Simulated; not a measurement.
# Pd3Gd3Mg2, r2SCAN: a self-consistent calculation at fixed positions

Program: an electronic-structure code (development build), plane waves with its own PAW datasets. The cell is a crystal's, with a point defect. It was generated, and needn't be a real material.

## Input

Lengths are in Å, energies in eV and positions fractional. Keys for the starting density, mixing and convergence are left out.

```yaml
crystal:
  lattice:
    - [7.537035, 0.101945, -0.031895]
    - [-3.680231, 6.504533, -0.026773]
    - [-0.017183, -0.026575, 4.053493]
  atoms:
    - { symbol: Pd, position: [0.322016, 0.656367, 0.490439] }
    - { symbol: Pd, position: [0.658503, 0.347558, 0.504925] }
    - { symbol: Gd, position: [0.397175, 0.985495, 0.99679] }
    - { symbol: Gd, position: [0.581128, 0.582716, 0.010541] }
    - { symbol: Gd, position: [0.010582, 0.426612, 0.021205] }
    - { symbol: Pd, position: [0.989787, 0.000398, 0.016052] }
    - { symbol: Mg, position: [0.766969, 0.997995, 0.498516] }
    - { symbol: Mg, position: [0.245172, 0.233552, 0.476458] }
kpoints:
  mp_grid: { grid: [3, 3, 5], shift: [0.0, 0.5, 0.5] }
magnetization:
  spin_polarized: false
scf:
  occupations: { method: fermi_dirac }
  lower_state_search: standard
hamiltonian:
  pseudopotentials: { kind: paw }
  xc: r2scan
basis:
  ecutwfc: 500
```

## Result

- Free energy: -52829.2987 eV per cell, -6603.6623 eV per atom (its zero depends on the PAW datasets)
- Valence electrons: 128
- Spin: not polarised

Electrons near each atom are the smooth valence density's integral over a sphere (radii in Å: Pd 1.40, Gd 1.40, Mg 1.40). The spheres may overlap, only waves up to 11 Å⁻¹ are summed, and the values aren't ionic charges.

| Atom | Electrons |
|---|---|
| Pd 1 | 17.36 |
| Pd 2 | 17.31 |
| Gd 3 | 15.80 |
| Gd 4 | 15.84 |
| Gd 5 | 15.81 |
| Pd 6 | 17.32 |
| Mg 7 | 9.00 |
| Mg 8 | 9.03 |

Long-wave Fourier components of the smooth valence density, as its integral over the cell times exp(-iG·r), in electrons:

| h k l | d, Å | Re | Im |
|---|---|---|---|
| 1 0 0 | 6.610 | -9.05 | -2.82 |
| 0 1 0 | 6.553 | -4.13 | -6.51 |
| 1 -1 0 | 6.458 | 0.96 | 8.17 |
| 0 0 1 | 4.053 | 8.53 | -5.44 |
| 1 1 0 | 3.824 | 19.6 | -14.9 |
| 2 -1 0 | 3.767 | 15.8 | 23.8 |
| 1 -2 0 | 3.736 | 27.7 | -3.44 |
| 1 0 -1 | 3.477 | 18.1 | 1.73 |
| 0 1 -1 | 3.467 | 10.8 | 7.71 |
| 1 0 1 | 3.434 | 14.8 | -2.84 |
| 1 -1 -1 | 3.434 | 5.53 | -3.45 |
| 1 -1 1 | 3.432 | 9.61 | -7.09 |
| 0 1 1 | 3.427 | 9.82 | 9.66 |
| 2 0 0 | 3.305 | 5.42 | 0.88 |

This state isn't known to be the ground state.
